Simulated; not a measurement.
# Cm, a composed functional: a self-consistent calculation at fixed positions

Program: an electronic-structure code (development build), plane waves with its own PAW datasets. The system is an isolated atom, molecule or cluster in a periodic box.

## Input

Lengths are in Å, energies in eV and positions fractional. Keys for the starting density, mixing and convergence are left out.

```yaml
crystal:
  lattice:
    - [10.431328, 0.0, 0.0]
    - [0.0, 10.812619, 0.0]
    - [0.0, 0.0, 10.278638]
  atoms:
    - { symbol: Cm, position: [0.5, 0.5, 0.5], spin: 6.0 }
kpoints:
  mp_grid: { grid: [1, 1, 1], shift: [0, 0, 0] }
magnetization:
  spin_polarized: true
scf:
  occupations: { method: fermi_dirac }
hamiltonian:
  pseudopotentials: { kind: paw }
  xc:
    exchange: pbe
    correlation: pbe
    exx: { coeff: 0.226, omega: 0.302 }
basis:
  ecutwfc: 420
```

## Result

- Free energy: -16188.8433 eV per cell, -16188.8433 eV per atom (its zero depends on the PAW datasets)
- Valence electrons: 18
- k-points at the start of the run: 1
- Spin: collinear
- Total spin moment of the cell: about 6.0 μB

Electrons near each atom are the smooth valence density's integral over a sphere (radii in Å: Cm 1.40). The spheres may overlap, only waves up to 11 Å⁻¹ are summed, and the values aren't ionic charges. The spin moments are the program's own, from other spheres that don't overlap.

| Atom | Electrons | Spin moment, μB |
|---|---|---|
| Cm 1 | 15.46 | 6.02 |

Long-wave Fourier components of the smooth valence density, as its integral over the cell times exp(-iG·r), in electrons:

| h k l | d, Å | Re | Im |
|---|---|---|---|
| 0 1 0 | 10.813 | -16.9 | 0.00 |
| 1 0 0 | 10.431 | -16.8 | 0.00 |
| 0 0 1 | 10.279 | -16.7 | 0.00 |
| 1 1 0 | 7.507 | 15.8 | 0.00 |
| 1 -1 0 | 7.507 | 15.8 | 0.00 |
| 0 1 1 | 7.450 | 15.8 | 0.00 |
| 0 1 -1 | 7.450 | 15.8 | 0.00 |
| 1 0 1 | 7.322 | 15.7 | 0.00 |
| 1 0 -1 | 7.322 | 15.7 | 0.00 |
| 1 1 1 | 6.062 | -14.9 | 0.00 |
| 1 1 -1 | 6.062 | -14.9 | 0.00 |
| 1 -1 1 | 6.062 | -14.9 | 0.00 |
| 1 -1 -1 | 6.062 | -14.9 | 0.00 |
| 0 2 0 | 5.406 | 14.3 | 0.00 |

This state isn't known to be the ground state.
